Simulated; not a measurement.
# V2Ca6N6, PBE: a self-consistent calculation at fixed positions

Program: an electronic-structure code (development build), plane waves with its own PAW datasets. The cell is a slab in vacuum. It was generated, and needn't be a real material.

## Input

Lengths are in Å, energies in eV and positions fractional. Keys for the starting density, mixing and convergence are left out.

```yaml
crystal:
  lattice:
    - [6.970807, 0.0, 0.0]
    - [1.035878, 6.683823, 0.0]
    - [0.0, 0.0, 19.65029011]
  atoms:
    - { symbol: V, position: [0.318966, 0.809963, 0.56729235] }
    - { symbol: V, position: [0.695623, 0.201535, 0.43362554] }
    - { symbol: Ca, position: [0.892175, 0.407382, 0.55937474] }
    - { symbol: Ca, position: [0.108952, 0.608391, 0.43256359] }
    - { symbol: Ca, position: [0.844962, 0.907423, 0.56743641] }
    - { symbol: Ca, position: [0.170758, 0.101385, 0.436594] }
    - { symbol: Ca, position: [0.411698, 0.340035, 0.56203953] }
    - { symbol: Ca, position: [0.603345, 0.673325, 0.43341936] }
    - { symbol: "N", position: [0.14478, 0.626178, 0.56395725] }
    - { symbol: "N", position: [0.88785, 0.379797, 0.43509295] }
    - { symbol: "N", position: [0.43975, 0.318583, 0.43669838] }
    - { symbol: "N", position: [0.580228, 0.682984, 0.56306353] }
    - { symbol: "N", position: [0.816525, 0.937581, 0.43350649] }
    - { symbol: "N", position: [0.194273, 0.068672, 0.56525471] }
kpoints:
  mp_grid: { grid: [3, 3, 1], shift: [0.5, 0.5, 0.0] }
magnetization:
  spin_polarized: false
scf:
  occupations: { method: fermi_dirac }
  lower_state_search: "off"
hamiltonian:
  pseudopotentials: { kind: paw }
  xc: pbe
efield:
  axis: 3
  dipole_correction: true
basis:
  ecutwfc: 420
```

## Result

- Free energy: -19039.4429 eV per cell, -1359.9602 eV per atom (its zero depends on the PAW datasets)
- Energy extrapolated to zero smearing: -19039.4193 eV per cell
- Valence electrons: 116
- k-points at the start of the run: 5
- Spin: not polarised

Electrons near each atom are the smooth valence density's integral over a sphere (radii in Å: V 1.40, Ca 1.40, N 1.02). The spheres may overlap, only waves up to 11 Å⁻¹ are summed, and the values aren't ionic charges.

| Atom | Electrons |
|---|---|
| V 1 | 12.98 |
| V 2 | 12.93 |
| Ca 3 | 8.49 |
| Ca 4 | 8.48 |
| Ca 5 | 8.42 |
| Ca 6 | 8.46 |
| Ca 7 | 8.48 |
| Ca 8 | 8.45 |
| N 9 | 4.78 |
| N 10 | 4.78 |
| N 11 | 4.75 |
| N 12 | 4.72 |
| N 13 | 4.72 |
| N 14 | 4.75 |

Long-wave Fourier components of the smooth valence density, as its integral over the cell times exp(-iG·r), in electrons:

| h k l | d, Å | Re | Im |
|---|---|---|---|
| 0 0 1 | 19.650 | -105 | -0.48 |
| 0 0 2 | 9.825 | 75.4 | 0.71 |
| 1 0 0 | 6.889 | 0.74 | 0.32 |
| 0 1 0 | 6.684 | -2.51 | 0.33 |
| 0 0 3 | 6.550 | -35.4 | -0.54 |
| 1 0 1 | 6.501 | 6.88 | -0.95 |
| 1 0 -1 | 6.501 | -8.26 | 0.39 |
| 0 1 1 | 6.328 | -5.32 | 0.53 |
| 0 1 -1 | 6.328 | 10.2 | -0.65 |
| 1 0 2 | 5.640 | -12.7 | 1.33 |
| 1 0 -2 | 5.640 | 13.8 | -0.99 |
| 0 1 2 | 5.526 | 11.4 | -1.50 |
| 0 1 -2 | 5.526 | -15.9 | 0.25 |
| 1 1 0 | 5.213 | 9.83 | -0.98 |

This state isn't known to be the ground state.
